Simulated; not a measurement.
# Sn2P2O6H2, a composed functional: a self-consistent calculation at fixed positions

Program: an electronic-structure code (development build), plane waves with its own PAW datasets. The cell is strained, with displaced atoms. It was generated, and needn't be a real material.

## Input

Lengths are in Å, energies in eV and positions fractional. Keys for the starting density, mixing and convergence are left out.

```yaml
crystal:
  lattice:
    - [4.683754, 0.048699, 4.051613]
    - [3.499752, -6.068468, -0.017787]
    - [2.401535, 0.000463, -4.037208]
  atoms:
    - { symbol: Sn, position: [0.73689, 0.272709, 0.820811] }
    - { symbol: Sn, position: [0.037673, 0.729592, 0.588654] }
    - { symbol: P, position: [0.367774, 0.285058, 0.23267] }
    - { symbol: P, position: [0.64845, 0.729687, 0.046721] }
    - { symbol: O, position: [0.583052, 0.152111, 0.1766] }
    - { symbol: O, position: [0.752923, 0.849783, 0.843538] }
    - { symbol: O, position: [0.137668, 0.450442, 0.958424] }
    - { symbol: O, position: [0.584855, 0.560869, 0.918663] }
    - { symbol: O, position: [0.426746, 0.378727, 0.468902] }
    - { symbol: O, position: [0.804525, 0.599507, 0.395641] }
    - { symbol: H, position: [0.28196, 0.141955, 0.386095] }
    - { symbol: H, position: [0.415758, 0.840428, 0.008206] }
kpoints:
  mp_grid: { grid: [4, 3, 4], shift: [0.5, 0.5, 0.0] }
magnetization:
  spin_polarized: false
scf:
  occupations: { method: fermi_dirac }
  lower_state_search: "off"
hamiltonian:
  pseudopotentials: { kind: paw }
  xc:
    exchange: { pbe: { weight: 1.0, kappa: 0.699, mu: 0.2749 } }
    correlation: pbe
basis:
  ecutwfc: 420
```

## Result

- Free energy: -17119.3454 eV per cell, -1426.6121 eV per atom (its zero depends on the PAW datasets)
- Energy extrapolated to zero smearing: -17119.3454 eV per cell
- Valence electrons: 76
- k-points at the start of the run: 24
- Spin: not polarised

Electrons near each atom are the smooth valence density's integral over a sphere (radii in Å: Sn 1.40, P 1.39, O 0.95, H 0.66). The spheres may overlap, only waves up to 11 Å⁻¹ are summed, and the values aren't ionic charges.

| Atom | Electrons |
|---|---|
| Sn 1 | 12.27 |
| Sn 2 | 12.16 |
| P 3 | 9.54 |
| P 4 | 8.52 |
| O 5 | 6.02 |
| O 6 | 5.91 |
| O 7 | 5.92 |
| O 8 | 5.87 |
| O 9 | 6.00 |
| O 10 | 5.85 |
| H 11 | 0.80 |
| H 12 | 0.85 |

Long-wave Fourier components of the smooth valence density, as its integral over the cell times exp(-iG·r), in electrons:

| h k l | d, Å | Re | Im |
|---|---|---|---|
| 0 1 0 | 6.093 | -16.0 | -0.17 |
| 1 0 0 | 5.487 | -4.13 | 17.3 |
| 1 1 0 | 5.417 | -1.59 | 19.1 |
| 0 0 1 | 4.328 | 4.44 | 9.93 |
| 0 1 1 | 4.319 | -4.05 | -9.94 |
| 1 0 -1 | 4.042 | -0.80 | -0.15 |
| 1 1 1 | 3.407 | -1.07 | 1.39 |
| 1 -1 0 | 3.406 | -0.09 | -11.9 |
| 1 -1 -1 | 3.381 | -0.07 | 21.9 |
| 1 1 -1 | 3.356 | 0.54 | -18.9 |
| 1 2 0 | 3.355 | 1.81 | -8.49 |
| 0 1 -1 | 3.056 | 5.39 | -4.71 |
| 2 1 0 | 3.048 | 1.34 | 9.22 |
| 0 2 1 | 3.047 | -3.91 | -4.75 |

This state isn't known to be the ground state.
